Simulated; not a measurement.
# K, r2SCAN: a self-consistent calculation at fixed positions

Program: an electronic-structure code (development build), plane waves with its own PAW datasets. The system is an isolated atom, molecule or cluster in a periodic box.

## Input

Lengths are in Å, energies in eV and positions fractional. Keys for the starting density, mixing and convergence are left out.

```yaml
crystal:
  lattice:
    - [11.215633, 0.0, 0.0]
    - [0.0, 11.337375, 0.0]
    - [0.0, 0.0, 11.631579]
  atoms:
    - { symbol: K, position: [0.5, 0.5, 0.5], spin: 1.0 }
kpoints:
  mp_grid: { grid: [1, 1, 1], shift: [0.0, 0.0, 0.0] }
magnetization:
  spin_polarized: true
scf:
  occupations: { method: methfessel_paxton, width: 0.1411 }
hamiltonian:
  pseudopotentials: { kind: paw }
  xc: r2scan
basis:
  ecutwfc: 500
```

## Result

- Free energy: -1541.6560 eV per cell, -1541.6560 eV per atom (its zero depends on the PAW datasets)
- Energy extrapolated to zero smearing: -1541.6560 eV per cell
- Valence electrons: 9
- k-points at the start of the run: 1
- Spin: collinear
- Total spin moment of the cell: about 1.0 μB

Electrons near each atom are the smooth valence density's integral over a sphere (radii in Å: K 1.40). The spheres may overlap, only waves up to 11 Å⁻¹ are summed, and the values aren't ionic charges. The spin moments are the program's own, from other spheres that don't overlap.

| Atom | Electrons | Spin moment, μB |
|---|---|---|
| K 1 | 7.79 | 0.96 |

Long-wave Fourier components of the smooth valence density, as its integral over the cell times exp(-iG·r), in electrons:

| h k l | d, Å | Re | Im |
|---|---|---|---|
| 0 0 1 | 11.632 | -8.42 | 0.00 |
| 0 1 0 | 11.337 | -8.39 | 0.00 |
| 1 0 0 | 11.216 | -8.38 | 0.00 |
| 0 1 1 | 8.119 | 7.94 | 0.00 |
| 0 1 -1 | 8.119 | 7.94 | 0.00 |
| 1 0 1 | 8.074 | 7.93 | 0.00 |
| 1 0 -1 | 8.074 | 7.93 | 0.00 |
| 1 1 0 | 7.973 | 7.90 | 0.00 |
| 1 -1 0 | 7.973 | 7.90 | 0.00 |
| 1 1 1 | 6.577 | -7.53 | 0.00 |
| 1 1 -1 | 6.577 | -7.53 | 0.00 |
| 1 -1 1 | 6.577 | -7.53 | 0.00 |
| 1 -1 -1 | 6.577 | -7.53 | 0.00 |
| 0 0 2 | 5.816 | 7.26 | 0.00 |

This state isn't known to be the ground state.
